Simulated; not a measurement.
# Co2O4, PBE: a self-consistent calculation at fixed positions

Program: an electronic-structure code (development build), plane waves with its own PAW datasets. The cell is a known structure type with other elements put in, at an estimated volume. It was generated, and needn't be a real material.

## Input

Lengths are in Å, energies in eV and positions fractional. Keys for the starting density, mixing and convergence are left out.

```yaml
crystal:
  lattice:
    - [4.42667674, 0.0, 0.0]
    - [0.0, 4.42667674, 0.0]
    - [0.0, 0.0, 2.90988338]
  atoms:
    - { symbol: Co, position: [0.0, 0.0, 0.0], spin: 5.0 }
    - { symbol: Co, position: [0.5, 0.5, 0.5], spin: -5.0 }
    - { symbol: O, position: [0.304, 0.304, 0.0] }
    - { symbol: O, position: [0.696, 0.696, 0.0] }
    - { symbol: O, position: [0.804, 0.196, 0.5] }
    - { symbol: O, position: [0.196, 0.804, 0.5] }
kpoints:
  mp_grid: { grid: [4, 4, 6], shift: [0.0, 0.0, 0.0] }
magnetization:
  spin_polarized: true
scf:
  occupations: { method: fermi_dirac }
  lower_state_search: "off"
hamiltonian:
  pseudopotentials: { kind: paw }
  xc: pbe
basis:
  ecutwfc: 420
```

## Result

- Free energy: -12517.5389 eV per cell, -2086.2565 eV per atom (its zero depends on the PAW datasets)
- Energy extrapolated to zero smearing: -12517.4857 eV per cell
- Valence electrons: 58
- k-points at the start of the run: 28
- Spin: collinear
- Total spin moment of the cell: about -2.2 μB

Electrons near each atom are the smooth valence density's integral over a sphere (radii in Å: Co 1.39, O 0.95). The spheres may overlap, only waves up to 11 Å⁻¹ are summed, and the values aren't ionic charges. The spin moments are the program's own, from other spheres that don't overlap.

| Atom | Electrons | Spin moment, μB |
|---|---|---|
| Co 1 | 17.76 | -0.69 |
| Co 2 | 17.76 | -0.69 |
| O 3 | 5.60 | -0.18 |
| O 4 | 5.60 | -0.18 |
| O 5 | 5.60 | -0.18 |
| O 6 | 5.60 | -0.18 |

Long-wave Fourier components of the smooth valence density, as the integral over the cell of the density times exp(-iG·r), in electrons:

| h k l | d, Å | Re | Im |
|---|---|---|---|
| 1 1 0 | 3.130 | 27.1 | 0.00 |
| 1 -1 0 | 3.130 | 27.1 | 0.00 |
| 0 1 1 | 2.432 | 17.0 | 0.00 |
| 0 1 -1 | 2.432 | 17.0 | 0.00 |
| 1 0 1 | 2.432 | 17.0 | 0.00 |
| 1 0 -1 | 2.432 | 17.0 | 0.00 |
| 0 2 0 | 2.213 | 10.2 | 0.00 |
| 2 0 0 | 2.213 | 10.2 | 0.00 |
| 1 1 1 | 2.131 | -11.5 | 0.00 |
| 1 1 -1 | 2.131 | -11.5 | 0.00 |
| 1 -1 1 | 2.131 | 11.5 | 0.00 |
| 1 -1 -1 | 2.131 | 11.5 | 0.00 |
| 1 2 0 | 1.980 | 6.99 | 0.00 |
| 1 -2 0 | 1.980 | -6.99 | 0.00 |

This state isn't known to be the ground state.
